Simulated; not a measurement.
# TaF3I, PBE: a self-consistent calculation at fixed positions

Program: an electronic-structure code (development build), plane waves with its own PAW datasets. The cell is a crystal's, with a point defect. It was generated, and needn't be a real material.

## Input

Lengths are in Å, energies in eV and positions fractional. Keys for the starting density, mixing and convergence are left out.

```yaml
crystal:
  lattice:
    - [4.746059, -0.010799, 0.024543]
    - [-0.010799, 4.884091, -0.080056]
    - [0.024543, -0.080056, 4.737441]
  atoms:
    - { symbol: Ta, position: [0.056013, 0.95565, 0.08063] }
    - { symbol: F, position: [0.481147, 0.931695, 0.983457] }
    - { symbol: F, position: [0.035566, 0.466704, 0.985013] }
    - { symbol: F, position: [0.971342, 0.941637, 0.530175] }
    - { symbol: I, position: [0.506922, 0.416667, 0.50803] }
kpoints:
  mp_grid: { grid: [4, 4, 4], shift: [0.0, 0.5, 0.0] }
magnetization:
  spin_polarized: false
scf:
  occupations: { method: gaussian, width: 0.2524 }
  lower_state_search: "off"
hamiltonian:
  pseudopotentials: { kind: paw }
  xc: pbe
basis:
  ecutwfc: 420
```

## Result

- Free energy: -19868.2996 eV per cell, -3973.6599 eV per atom (its zero depends on the PAW datasets)
- Energy extrapolated to zero smearing: -19868.2008 eV per cell
- Valence electrons: 51
- k-points at the start of the run: 32
- Spin: not polarised

Electrons near each atom are the smooth valence density's integral over a sphere (radii in Å: Ta 1.40, F 0.96, I 1.40). The spheres may overlap, only waves up to 11 Å⁻¹ are summed, and the values aren't ionic charges.

| Atom | Electrons |
|---|---|
| Ta 1 | 10.44 |
| F 2 | 6.63 |
| F 3 | 6.59 |
| F 4 | 6.62 |
| I 5 | 14.97 |

Long-wave Fourier components of the smooth valence density, as its integral over the cell times exp(-iG·r), in electrons:

| h k l | d, Å | Re | Im |
|---|---|---|---|
| 0 1 0 | 4.882 | 2.46 | -0.73 |
| 1 0 0 | 4.746 | 1.16 | -3.66 |
| 0 0 1 | 4.735 | 0.82 | -1.35 |
| 0 1 -1 | 3.457 | 9.28 | 9.37 |
| 1 -1 0 | 3.410 | 10.0 | -7.17 |
| 1 1 0 | 3.396 | 11.2 | 4.63 |
| 1 0 1 | 3.369 | 9.91 | -8.42 |
| 0 1 1 | 3.344 | 10.4 | 3.58 |
| 1 0 -1 | 3.335 | 12.3 | -2.80 |
| 1 -1 1 | 2.808 | -20.3 | 4.78 |
| 1 1 -1 | 2.780 | -16.5 | -7.47 |
| 1 1 1 | 2.739 | -17.8 | -12.4 |
| 1 -1 -1 | 2.728 | -16.6 | 8.47 |
| 0 2 0 | 2.441 | 19.3 | 18.4 |

This state isn't known to be the ground state.
